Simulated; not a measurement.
# Au4Sr2Si4, r2SCAN: a self-consistent calculation at fixed positions

Program: an electronic-structure code (development build), plane waves with its own PAW datasets. The cell is strained, with displaced atoms. It was generated, and needn't be a real material.

## Input

Lengths are in Å, energies in eV and positions fractional. Keys for the starting density, mixing and convergence are left out.

```yaml
crystal:
  lattice:
    - [-2.132797, 2.18996, 5.060524]
    - [4.419467, -0.044504, 0.085494]
    - [2.043788, 6.696013, -5.153243]
  atoms:
    - { symbol: Au, position: [0.115162, 0.245862, 0.618837] }
    - { symbol: Au, position: [0.637502, 0.238603, 0.125335] }
    - { symbol: Au, position: [0.372133, 0.743664, 0.876115] }
    - { symbol: Au, position: [0.876538, 0.75308, 0.375673] }
    - { symbol: Sr, position: [0.988575, 0.005954, 0.990321] }
    - { symbol: Sr, position: [0.499645, 0.987304, 0.506784] }
    - { symbol: Si, position: [0.055917, 0.374944, 0.318315] }
    - { symbol: Si, position: [0.529374, 0.351304, 0.816582] }
    - { symbol: Si, position: [0.45223, 0.639655, 0.179605] }
    - { symbol: Si, position: [0.947033, 0.638521, 0.677274] }
kpoints:
  mp_grid: { grid: [4, 5, 3], shift: [0.5, 0.0, 0.5] }
magnetization:
  spin_polarized: false
scf:
  occupations: { method: fermi_dirac }
  lower_state_search: "off"
hamiltonian:
  pseudopotentials: { kind: paw }
  xc: r2scan
basis:
  ecutwfc: 500
```

## Result

- Free energy: -62324.9063 eV per cell, -6232.4906 eV per atom (its zero depends on the PAW datasets)
- Energy extrapolated to zero smearing: -62324.8517 eV per cell
- Valence electrons: 112
- k-points at the start of the run: 30
- Spin: not polarised

Electrons near each atom are the smooth valence density's integral over a sphere (radii in Å: Au 1.40, Sr 1.40, Si 1.40). The spheres may overlap, only waves up to 11 Å⁻¹ are summed, and the values aren't ionic charges.

| Atom | Electrons |
|---|---|
| Au 1 | 18.13 |
| Au 2 | 18.08 |
| Au 3 | 18.12 |
| Au 4 | 18.10 |
| Sr 5 | 8.04 |
| Sr 6 | 8.05 |
| Si 7 | 3.47 |
| Si 8 | 3.49 |
| Si 9 | 3.42 |
| Si 10 | 3.46 |

Long-wave Fourier components of the smooth valence density, as the integral over the cell of the density times exp(-iG·r), in electrons:

| h k l | d, Å | Re | Im |
|---|---|---|---|
| 0 0 1 | 8.211 | -0.55 | 0.34 |
| 1 0 0 | 5.362 | 1.76 | 1.46 |
| 1 0 -1 | 5.123 | -50.5 | 0.92 |
| 0 1 0 | 4.113 | 8.38 | 0.34 |
| 0 0 2 | 4.106 | 8.63 | 0.13 |
| 1 0 1 | 4.045 | 6.70 | 0.27 |
| 1 -1 -1 | 4.000 | 4.94 | 0.15 |
| 1 -1 0 | 3.881 | -1.38 | 3.38 |
| 0 1 1 | 3.872 | -0.21 | -0.59 |
| 1 0 -2 | 3.750 | -1.00 | -0.32 |
| 0 1 -1 | 3.510 | 0.15 | -0.03 |
| 1 -1 -2 | 3.366 | -0.80 | -1.19 |
| 1 -1 1 | 3.163 | -34.4 | 1.72 |
| 0 1 2 | 3.102 | -34.1 | -1.59 |

This state isn't known to be the ground state.
